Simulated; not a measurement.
# Ta2S4Sn2, PBE: a self-consistent calculation at fixed positions

Program: an electronic-structure code (development build), plane waves with its own PAW datasets. The cell matches entry 1524322 of the Crystallography Open Database, at 1.042 times its volume per atom.

## Input

Lengths are in Å, energies in eV and positions fractional. Keys for the starting density, mixing and convergence are left out.

```yaml
crystal:
  lattice:
    - [1.671516, 2.895149, 0.0]
    - [-1.671516, 2.895149, 0.0]
    - [0.0, 0.0, 17.637585]
  atoms:
    - { symbol: Ta, position: [0.3333, 0.3334, 0.25] }
    - { symbol: Ta, position: [0.6666, 0.6667, 0.75] }
    - { symbol: S, position: [0.0, 0.0, 0.16] }
    - { symbol: S, position: [0.0, 0.0, 0.66] }
    - { symbol: S, position: [0.0, 0.0, 0.34] }
    - { symbol: S, position: [0.0, 0.0, 0.84] }
    - { symbol: Sn, position: [0.0, 0.0, 0.0] }
    - { symbol: Sn, position: [0.0, 0.0, 0.5] }
kpoints:
  mp_grid: { grid: [6, 6, 1], shift: [0.0, 0.0, 0.0] }
magnetization:
  spin_polarized: false
scf:
  occupations: { method: fermi_dirac }
  lower_state_search: "off"
hamiltonian:
  pseudopotentials: { kind: paw }
  xc: pbe
basis:
  ecutwfc: 420
```

## Result

- Free energy: -35528.1912 eV per cell, -4441.0239 eV per atom (its zero depends on the PAW datasets)
- Energy extrapolated to zero smearing: -35528.1445 eV per cell
- Valence electrons: 78
- k-points at the start of the run: 13
- Spin: not polarised

Electrons near each atom are the smooth valence density's integral over a sphere (radii in Å: Ta 1.40, S 1.32, Sn 1.40). The spheres may overlap, only waves up to 11 Å⁻¹ are summed, and the values aren't ionic charges.

| Atom | Electrons |
|---|---|
| Ta 1 | 11.28 |
| Ta 2 | 11.28 |
| S 3 | 5.50 |
| S 4 | 5.50 |
| S 5 | 5.50 |
| S 6 | 5.50 |
| Sn 7 | 12.08 |
| Sn 8 | 12.08 |

Long-wave Fourier components of the smooth valence density, as its integral over the cell times exp(-iG·r), in electrons:

| h k l | d, Å | Re | Im |
|---|---|---|---|
| 0 0 2 | 8.819 | -7.17 | 0.00 |
| 0 0 4 | 4.409 | 28.9 | 0.00 |
| 0 0 6 | 2.940 | 13.3 | 0.00 |
| 0 1 0 | 2.895 | 19.2 | 0.00 |
| 1 0 0 | 2.895 | 19.2 | 0.00 |
| 1 1 0 | 2.895 | 19.2 | 0.00 |
| 0 1 1 | 2.857 | -10.6 | 0.00 |
| 0 1 -1 | 2.857 | 10.6 | 0.00 |
| 1 0 1 | 2.857 | -10.6 | 0.00 |
| 1 0 -1 | 2.857 | 10.6 | 0.00 |
| 1 1 1 | 2.857 | 10.6 | 0.00 |
| 1 1 -1 | 2.857 | -10.6 | 0.00 |
| 0 1 2 | 2.751 | 17.0 | 0.00 |
| 0 1 -2 | 2.751 | 17.0 | 0.00 |

This state isn't known to be the ground state.
